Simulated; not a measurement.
# B5Os3Mo2, PBE: a self-consistent calculation at fixed positions

Program: an electronic-structure code (development build), plane waves with its own PAW datasets. The cell is a known structure type with other elements put in, then strained and with its atoms displaced. It was generated, and needn't be a real material.

## Input

Lengths are in Å, energies in eV and positions fractional. Keys for the starting density, mixing and convergence are left out.

```yaml
crystal:
  lattice:
    - [0.023863, 3.804148, -0.02419]
    - [0.49644, -1.929617, 4.850521]
    - [6.239525, -1.863053, -0.0232]
  atoms:
    - { symbol: B, position: [0.425324, 0.000791, 0.284319] }
    - { symbol: B, position: [0.092129, 0.99965, 0.720965] }
    - { symbol: B, position: [0.519197, 0.026625, 0.878979] }
    - { symbol: B, position: [0.62476, 0.997317, 0.097471] }
    - { symbol: B, position: [0.703889, 0.5085, 0.509455] }
    - { symbol: Os, position: [0.865077, 0.870989, 0.407524] }
    - { symbol: Os, position: [0.628817, 0.147263, 0.616104] }
    - { symbol: Os, position: [0.020462, 0.021431, 0.999268] }
    - { symbol: Mo, position: [0.067055, 0.484458, 0.227917] }
    - { symbol: Mo, position: [0.337093, 0.552971, 0.759229] }
kpoints:
  mp_grid: { grid: [5, 4, 3], shift: [0.0, 0.0, 0.5] }
magnetization:
  spin_polarized: false
scf:
  occupations: { method: methfessel_paxton, width: 0.1563 }
  lower_state_search: "off"
hamiltonian:
  pseudopotentials: { kind: paw }
  xc: pbe
basis:
  ecutwfc: 420
```

## Result

- Free energy: -44835.9659 eV per cell, -4483.5966 eV per atom (its zero depends on the PAW datasets)
- Energy extrapolated to zero smearing: -44835.9667 eV per cell
- Valence electrons: 91
- k-points at the start of the run: 31
- Spin: not polarised

Electrons near each atom are the smooth valence density's integral over a sphere (radii in Å: B 1.15, Os 1.40, Mo 1.40). The spheres may overlap, only waves up to 11 Å⁻¹ are summed, and the values aren't ionic charges.

| Atom | Electrons |
|---|---|
| B 1 | 3.66 |
| B 2 | 3.82 |
| B 3 | 4.83 |
| B 4 | 4.71 |
| B 5 | 3.89 |
| Os 6 | 15.80 |
| Os 7 | 15.98 |
| Os 8 | 16.18 |
| Mo 9 | 12.31 |
| Mo 10 | 12.39 |

Long-wave Fourier components of the smooth valence density, as its integral over the cell times exp(-iG·r), in electrons:

| h k l | d, Å | Re | Im |
|---|---|---|---|
| 0 0 1 | 6.221 | -5.30 | 2.25 |
| 0 1 0 | 4.841 | 14.5 | -0.38 |
| 0 1 1 | 4.018 | 8.90 | -1.08 |
| 0 1 -1 | 3.649 | -4.61 | -2.60 |
| 1 -1 -1 | 3.440 | 7.86 | 5.37 |
| 1 0 0 | 3.436 | 9.85 | 4.29 |
| 1 -1 0 | 3.398 | 2.19 | 9.95 |
| 1 0 -1 | 3.349 | 5.11 | 4.00 |
| 0 0 2 | 3.110 | -1.87 | -1.89 |
| 1 0 1 | 2.753 | 10.3 | -26.4 |
| 0 1 2 | 2.743 | 8.88 | 0.83 |
| 1 -1 -2 | 2.731 | 15.3 | -25.7 |
| 1 -1 1 | 2.668 | 2.85 | 2.51 |
| 1 0 -2 | 2.623 | 5.33 | 5.52 |

This state isn't known to be the ground state.
